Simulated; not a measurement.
# CrSe, PBE +U: a self-consistent calculation at fixed positions

Program: an electronic-structure code (development build), plane waves with its own PAW datasets. The cell is a known structure type with other elements put in, at an estimated volume. It was generated, and needn't be a real material.

## Input

Lengths are in Å, energies in eV and positions fractional. Keys for the starting density, mixing and convergence are left out.

```yaml
crystal:
  lattice:
    - [0.0, 2.86709376, 2.86709376]
    - [2.86709376, 0.0, 2.86709376]
    - [2.86709376, 2.86709376, 0.0]
  atoms:
    - { symbol: Cr, position: [0.0, 0.0, 0.0], spin: 4.0 }
    - { symbol: Se, position: [0.25, 0.25, 0.25] }
kpoints:
  mp_grid: { grid: [5, 5, 5], shift: [0.0, 0.0, 0.0] }
magnetization:
  spin_polarized: true
scf:
  occupations: { method: fermi_dirac, width: 0.0604 }
hamiltonian:
  pseudopotentials: { kind: paw }
  xc: pbe
  hubbard:
    projectors: all-electron-ortho-atomic
    sites: [{ species: Cr, l: d, u_eff: 2.06 }]
basis:
  ecutwfc: 420
```

## Result

- Free energy: -8846.2403 eV per cell, -4423.1201 eV per atom (its zero depends on the PAW datasets)
- Energy extrapolated to zero smearing: -8846.2301 eV per cell
- Valence electrons: 30
- k-points at the start of the run: 10
- Spin: collinear
- Total spin moment of the cell: about 4.0 μB

Electrons near each atom are the smooth valence density's integral over a sphere (radii in Å: Cr 1.40, Se 1.40). The spheres may overlap, only waves up to 11 Å⁻¹ are summed, and the values aren't ionic charges. The spin moments are the program's own, from other spheres that don't overlap.

| Atom | Electrons | Spin moment, μB |
|---|---|---|
| Cr 1 | 13.15 | 3.56 |
| Se 2 | 15.23 | -0.19 |

Eigenvalues of the Hubbard occupation matrices (spin up; spin down):

- Cr 1 3d: 0.84 0.84 0.84 0.96 0.96; 0.04 0.04 0.09 0.09 0.09

Long-wave Fourier components of the smooth valence density, as the integral over the cell of the density times exp(-iG·r), in electrons:

| h k l | d, Å | Re | Im |
|---|---|---|---|
| 0 0 1 | 3.311 | 9.94 | -11.6 |
| 0 1 0 | 3.311 | 9.94 | -11.6 |
| 1 0 0 | 3.311 | 9.94 | -11.6 |
| 1 1 1 | 3.311 | 9.94 | 11.6 |
| 0 1 1 | 2.867 | -1.44 | 0.00 |
| 1 0 1 | 2.867 | -1.44 | 0.00 |
| 1 1 0 | 2.867 | -1.44 | 0.00 |
| 0 1 -1 | 2.027 | 14.7 | 0.00 |
| 1 0 -1 | 2.027 | 14.7 | 0.00 |
| 1 1 2 | 2.027 | 14.7 | 0.00 |
| 1 2 1 | 2.027 | 14.7 | 0.00 |
| 1 -1 0 | 2.027 | 14.7 | 0.00 |
| 2 1 1 | 2.027 | 14.7 | 0.00 |
| 0 1 2 | 1.729 | 5.62 | 6.60 |

This state isn't known to be the ground state.
